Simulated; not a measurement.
# CuCrS2, r2SCAN: a self-consistent calculation at fixed positions

Program: an electronic-structure code (development build), plane waves with its own PAW datasets. The cell matches entry 9012113 of the Crystallography Open Database, at 0.997 times its volume per atom.

## Input

Lengths are in Å, energies in eV and positions fractional. Keys for the starting density, mixing and convergence are left out.

```yaml
crystal:
  lattice:
    - [1.73873248, 1.00386178, 6.22564322]
    - [-1.73873248, 1.00386178, 6.22564322]
    - [0.0, -2.00771357, 6.22564322]
  atoms:
    - { symbol: Cu, position: [0.1481, 0.1481, 0.1481] }
    - { symbol: Cr, position: [0.0, 0.0, 0.0] }
    - { symbol: S, position: [0.2657, 0.2657, 0.2657] }
    - { symbol: S, position: [0.7425, 0.7425, 0.7425] }
kpoints:
  mp_grid: { grid: [6, 6, 6], shift: [0.0, 0.0, 0.0] }
magnetization:
  spin_polarized: false
scf:
  occupations: { method: fermi_dirac, width: 0.0404 }
  lower_state_search: "off"
hamiltonian:
  pseudopotentials: { kind: paw }
  xc: r2scan
basis:
  ecutwfc: 500
```

## Result

- Free energy: -11826.7221 eV per cell, -2956.6805 eV per atom (its zero depends on the PAW datasets)
- Energy extrapolated to zero smearing: -11826.7011 eV per cell
- Valence electrons: 45
- k-points at the start of the run: 32
- Spin: not polarised

Electrons near each atom are the smooth valence density's integral over a sphere (radii in Å: Cu 1.40, Cr 1.40, S 1.32). The spheres may overlap, only waves up to 11 Å⁻¹ are summed, and the values aren't ionic charges.

| Atom | Electrons |
|---|---|
| Cu 1 | 18.59 |
| Cr 2 | 13.43 |
| S 3 | 5.52 |
| S 4 | 5.53 |

Long-wave Fourier components of the smooth valence density, as its integral over the cell times exp(-iG·r), in electrons:

| h k l | d, Å | Re | Im |
|---|---|---|---|
| 1 1 1 | 6.226 | -1.95 | -6.18 |
| 2 2 2 | 3.113 | 15.9 | 10.3 |
| 0 0 1 | 2.973 | 17.6 | -11.6 |
| 0 1 0 | 2.973 | 17.6 | -11.6 |
| 1 0 0 | 2.973 | 17.6 | -11.6 |
| 0 1 1 | 2.866 | 0.22 | -13.4 |
| 1 1 0 | 2.866 | 0.22 | -13.4 |
| 1 0 1 | 2.866 | 0.22 | -13.4 |
| 1 1 2 | 2.531 | 0.50 | 6.98 |
| 1 2 1 | 2.531 | 0.50 | 6.98 |
| 2 1 1 | 2.531 | 0.50 | 6.98 |
| 1 2 2 | 2.345 | 5.89 | 12.9 |
| 2 1 2 | 2.345 | 5.89 | 12.9 |
| 2 2 1 | 2.345 | 5.89 | 12.9 |

This state isn't known to be the ground state.
